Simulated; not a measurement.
# Zr3Cd2, a composed functional: a self-consistent calculation at fixed positions

Program: an electronic-structure code (development build), plane waves with its own PAW datasets. The cell matches entry 2106134 of the Crystallography Open Database, at 0.978 times its volume per atom.

## Input

Lengths are in Å, energies in eV and positions fractional. Keys for the starting density, mixing and convergence are left out.

```yaml
crystal:
  lattice:
    - [7.802851, 0.0, 0.0]
    - [0.0, 6.472594, 0.0]
    - [0.0, 0.0, 5.261465]
  atoms:
    - { symbol: Zr, position: [0.5, 0.0, 0.0] }
    - { symbol: Cd, position: [0.5, 0.5, 0.5] }
    - { symbol: Zr, position: [0.0, 0.0, 0.5] }
    - { symbol: Cd, position: [0.5, 0.0, 0.5] }
    - { symbol: Zr, position: [0.0, 0.0, 0.0] }
kpoints:
  mp_grid: { grid: [3, 3, 4], shift: [0.5, 0.0, 0.0] }
magnetization:
  spin_polarized: false
scf:
  occupations: { method: cold, width: 0.0116 }
  lower_state_search: "off"
hamiltonian:
  pseudopotentials: { kind: paw }
  xc:
    exchange: { pbe: { weight: 1.0, kappa: 1.032, mu: 0.1591 } }
    correlation: { pbe: { weight: 1.0, beta: 0.0335 } }
basis:
  ecutwfc: 420
```

## Result

- Free energy: -28916.3996 eV per cell, -5783.2799 eV per atom (its zero depends on the PAW datasets)
- Energy extrapolated to zero smearing: -28916.3996 eV per cell
- Valence electrons: 76
- k-points at the start of the run: 12
- Spin: not polarised

Electrons near each atom are the smooth valence density's integral over a sphere (radii in Å: Zr 1.40, Cd 1.40). The spheres may overlap, only waves up to 11 Å⁻¹ are summed, and the values aren't ionic charges.

| Atom | Electrons |
|---|---|
| Zr 1 | 9.85 |
| Cd 2 | 18.54 |
| Zr 3 | 10.10 |
| Cd 4 | 18.89 |
| Zr 5 | 10.08 |

Long-wave Fourier components of the smooth valence density, as its integral over the cell times exp(-iG·r), in electrons:

| h k l | d, Å | Re | Im |
|---|---|---|---|
| 1 0 0 | 7.803 | -26.8 | 0.00 |
| 0 1 0 | 6.473 | 30.1 | 0.00 |
| 0 0 1 | 5.261 | -25.5 | 0.00 |
| 1 1 0 | 4.982 | 9.02 | 0.00 |
| 1 -1 0 | 4.982 | 9.02 | 0.00 |
| 1 0 1 | 4.362 | 24.6 | 0.00 |
| 1 0 -1 | 4.362 | 24.6 | 0.00 |
| 0 1 1 | 4.083 | 7.70 | 0.00 |
| 0 1 -1 | 4.083 | 7.70 | 0.00 |
| 2 0 0 | 3.901 | 53.4 | 0.00 |
| 1 1 1 | 3.618 | -7.00 | 0.00 |
| 1 1 -1 | 3.618 | -7.00 | 0.00 |
| 1 -1 1 | 3.618 | -7.00 | 0.00 |
| 1 -1 -1 | 3.618 | -7.00 | 0.00 |

This state isn't known to be the ground state.
